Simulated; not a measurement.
# Ni4Ti4Ge4, a composed functional: a self-consistent calculation at fixed positions

Program: an electronic-structure code (development build), plane waves with its own PAW datasets. The cell is a slab in vacuum. It was generated, and needn't be a real material.

## Input

Lengths are in Å, energies in eV and positions fractional. Keys for the starting density, mixing and convergence are left out.

```yaml
crystal:
  lattice:
    - [4.034265, 0.0, 0.0]
    - [2.064941, 3.425584, 0.0]
    - [0.0, 0.0, 28.24837472]
  atoms:
    - { symbol: Ni, position: [0.105785, 0.075319, 0.30090227] }
    - { symbol: Ni, position: [0.397504, 0.429099, 0.4133092] }
    - { symbol: Ni, position: [0.756532, 0.718107, 0.52583114] }
    - { symbol: Ni, position: [0.124723, 0.029007, 0.63879669] }
    - { symbol: Ti, position: [0.376829, 0.408803, 0.32153241] }
    - { symbol: Ti, position: [0.779266, 0.714764, 0.44125852] }
    - { symbol: Ti, position: [0.051486, 0.068115, 0.55696876] }
    - { symbol: Ti, position: [0.378963, 0.429063, 0.67529658] }
    - { symbol: Ge, position: [0.721363, 0.778166, 0.35334886] }
    - { symbol: Ge, position: [0.087569, 0.065987, 0.47584646] }
    - { symbol: Ge, position: [0.40006, 0.391101, 0.58424791] }
    - { symbol: Ge, position: [0.719027, 0.740921, 0.69909773] }
kpoints:
  mp_grid: { grid: [5, 5, 1], shift: [0.0, 0.5, 0.0] }
magnetization:
  spin_polarized: false
scf:
  occupations: { method: fermi_dirac }
  lower_state_search: "off"
hamiltonian:
  pseudopotentials: { kind: paw }
  xc: { exchange: { b88: 0.15, rpbe: 0.85 }, correlation: lda }
efield:
  axis: 3
  dipole_correction: true
basis:
  ecutwfc: 420
```

## Result

- Free energy: -50956.4924 eV per cell, -4246.3744 eV per atom (its zero depends on the PAW datasets)
- Energy extrapolated to zero smearing: -50956.3275 eV per cell
- Valence electrons: 176
- k-points at the start of the run: 13
- Spin: not polarised

Electrons near each atom are the smooth valence density's integral over a sphere (radii in Å: Ni 1.38, Ti 1.40, Ge 1.40). The spheres may overlap, only waves up to 11 Å⁻¹ are summed, and the values aren't ionic charges.

| Atom | Electrons |
|---|---|
| Ni 1 | 17.70 |
| Ni 2 | 17.69 |
| Ni 3 | 17.82 |
| Ni 4 | 17.79 |
| Ti 5 | 11.37 |
| Ti 6 | 11.41 |
| Ti 7 | 11.57 |
| Ti 8 | 11.31 |
| Ge 9 | 13.29 |
| Ge 10 | 13.37 |
| Ge 11 | 13.29 |
| Ge 12 | 13.18 |

Long-wave Fourier components of the smooth valence density, as its integral over the cell times exp(-iG·r), in electrons:

| h k l | d, Å | Re | Im |
|---|---|---|---|
| 0 0 1 | 28.248 | -122 | -2.86 |
| 0 0 2 | 14.124 | 16.1 | 0.26 |
| 0 0 3 | 9.416 | 38.3 | 4.87 |
| 0 0 4 | 7.062 | -14.0 | -4.99 |
| 0 0 5 | 5.650 | -26.4 | -0.98 |
| 0 0 6 | 4.708 | 21.4 | 4.79 |
| 0 0 7 | 4.035 | 17.4 | 0.94 |
| 0 0 8 | 3.531 | -37.5 | -12.5 |
| 1 1 0 | 3.498 | -2.79 | -6.15 |
| 1 1 1 | 3.471 | 4.32 | 2.32 |
| 1 1 -1 | 3.471 | 0.49 | 2.36 |
| 1 0 0 | 3.455 | 4.86 | -10.3 |
| 1 0 1 | 3.429 | -7.17 | 3.06 |
| 1 0 -1 | 3.429 | -0.96 | 4.51 |

This state isn't known to be the ground state.
